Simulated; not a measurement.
# FRb, PBE: a self-consistent calculation at fixed positions

Program: an electronic-structure code (development build), plane waves with its own PAW datasets. The system is an isolated atom, molecule or cluster in a periodic box.

## Input

Lengths are in Å, energies in eV and positions fractional. Keys for the starting density, mixing and convergence are left out.

```yaml
crystal:
  lattice:
    - [10.82414, 0.0, 0.0]
    - [0.0, 12.378921, 0.0]
    - [0.0, 0.0, 11.918497]
  atoms:
    - { symbol: F, position: [0.534841374, 0.433354735, 0.418522228], spin: 1.0 }
    - { symbol: Rb, position: [0.465158626, 0.566645265, 0.581477772], spin: 1.0 }
kpoints:
  mp_grid: { grid: [1, 1, 1], shift: [0.0, 0.0, 0.0] }
magnetization:
  spin_polarized: true
scf:
  occupations: { method: fermi_dirac, width: 0.0483 }
hamiltonian:
  pseudopotentials: { kind: paw }
  xc: pbe
basis:
  ecutwfc: 420
```

## Result

- Free energy: -4075.9914 eV per cell, -2037.9957 eV per atom (its zero depends on the PAW datasets)
- Energy extrapolated to zero smearing: -4075.9914 eV per cell
- Valence electrons: 16
- k-points at the start of the run: 1
- Spin: collinear, with every site's spin moment under 0.01 μB

Electrons near each atom are the smooth valence density's integral over a sphere (radii in Å: F 0.96, Rb 1.40). The spheres may overlap, only waves up to 11 Å⁻¹ are summed, and the values aren't ionic charges.

| Atom | Electrons |
|---|---|
| F 1 | 6.61 |
| Rb 2 | 7.43 |

Long-wave Fourier components of the smooth valence density, as its integral over the cell times exp(-iG·r), in electrons:

| h k l | d, Å | Re | Im |
|---|---|---|---|
| 0 1 0 | 12.379 | -14.2 | 0.10 |
| 0 0 1 | 11.918 | -13.5 | 0.11 |
| 1 0 0 | 10.824 | -15.0 | -0.04 |
| 0 1 1 | 8.586 | 8.94 | -0.04 |
| 0 1 -1 | 8.586 | 14.9 | 0.01 |
| 1 1 0 | 8.148 | 14.6 | -0.02 |
| 1 -1 0 | 8.148 | 11.9 | 0.04 |
| 1 0 1 | 8.013 | 14.2 | -0.02 |
| 1 0 -1 | 8.013 | 11.0 | 0.03 |
| 1 1 1 | 6.727 | -10.9 | -0.04 |
| 1 1 -1 | 6.727 | -13.7 | 0.01 |
| 1 -1 1 | 6.727 | -14.3 | 0.00 |
| 1 -1 -1 | 6.727 | -5.86 | 0.12 |
| 0 2 0 | 6.189 | 9.44 | 0.11 |

This state isn't known to be the ground state.
